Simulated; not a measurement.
# Cu2O2, r2SCAN +U: a self-consistent calculation at fixed positions

Program: an electronic-structure code (development build), plane waves with its own PAW datasets. The cell is a known structure type with other elements put in, at an estimated volume. It was generated, and needn't be a real material.

## Input

Lengths are in Å, energies in eV and positions fractional. Keys for the starting density, mixing and convergence are left out.

```yaml
crystal:
  lattice:
    - [4.22910958, 2.11455479, 2.11455479]
    - [2.11455479, 4.22910958, 2.11455479]
    - [2.11455479, 2.11455479, 4.22910958]
  symmetry: { detect: false, time_reversal: true }
  atoms:
    - { symbol: Cu, position: [0.0, 0.0, 0.0], spin: 1.0 }
    - { symbol: Cu, position: [0.5, 0.5, 0.5], spin: 1.0 }
    - { symbol: O, position: [0.25, 0.25, 0.25] }
    - { symbol: O, position: [0.75, 0.75, 0.75] }
kpoints:
  mp_grid: { grid: [7, 7, 7], shift: [0.0, 0.0, 0.0] }
magnetization:
  spin_polarized: true
scf:
  occupations: { method: gaussian, width: 0.0104 }
hamiltonian:
  pseudopotentials: { kind: paw }
  xc: r2scan
  hubbard:
    projectors: all-electron-ortho-atomic
    sites: [{ species: Cu, l: d, u_eff: 4.14 }]
basis:
  ecutwfc: 500
```

## Result

- Free energy: -14395.1600 eV per cell, -3598.7900 eV per atom (its zero depends on the PAW datasets)
- Energy extrapolated to zero smearing: -14395.1600 eV per cell
- Valence electrons: 50
- k-points at the start of the run: 172
- Spin: collinear
- Total spin moment of the cell: about 2.0 μB

Electrons near each atom are the smooth valence density's integral over a sphere (radii in Å: Cu 1.40, O 0.95). The spheres may overlap, only waves up to 11 Å⁻¹ are summed, and the values aren't ionic charges. The spin moments are the program's own, from other spheres that don't overlap.

| Atom | Electrons | Spin moment, μB |
|---|---|---|
| Cu 1 | 18.57 | 0.72 |
| Cu 2 | 18.57 | 0.72 |
| O 3 | 5.69 | 0.28 |
| O 4 | 5.69 | 0.28 |

Long-wave Fourier components of the smooth valence density, as its integral over the cell times exp(-iG·r), in electrons:

| h k l | d, Å | Re | Im |
|---|---|---|---|
| 0 1 0 | 2.550 | -0.06 | 0.00 |
| 1 0 0 | 2.550 | 0.06 | 0.00 |
| 1 0 1 | 2.442 | 18.4 | 0.00 |
| 0 1 1 | 2.442 | 18.4 | 0.00 |
| 1 1 0 | 2.442 | 18.4 | 0.00 |
| 2 2 2 | 2.442 | 18.4 | 0.00 |
| 1 1 2 | 2.115 | 30.2 | 0.00 |
| 1 2 1 | 2.115 | 30.3 | 0.00 |
| 2 1 1 | 2.115 | 30.3 | 0.00 |
| 1 2 2 | 1.940 | -0.07 | 0.00 |
| 2 1 2 | 1.940 | 0.07 | 0.00 |
| 2 3 2 | 1.628 | -0.14 | 0.00 |
| 3 2 2 | 1.628 | 0.14 | 0.00 |
| 0 1 -1 | 1.495 | 20.7 | 0.00 |

This state isn't known to be the ground state.
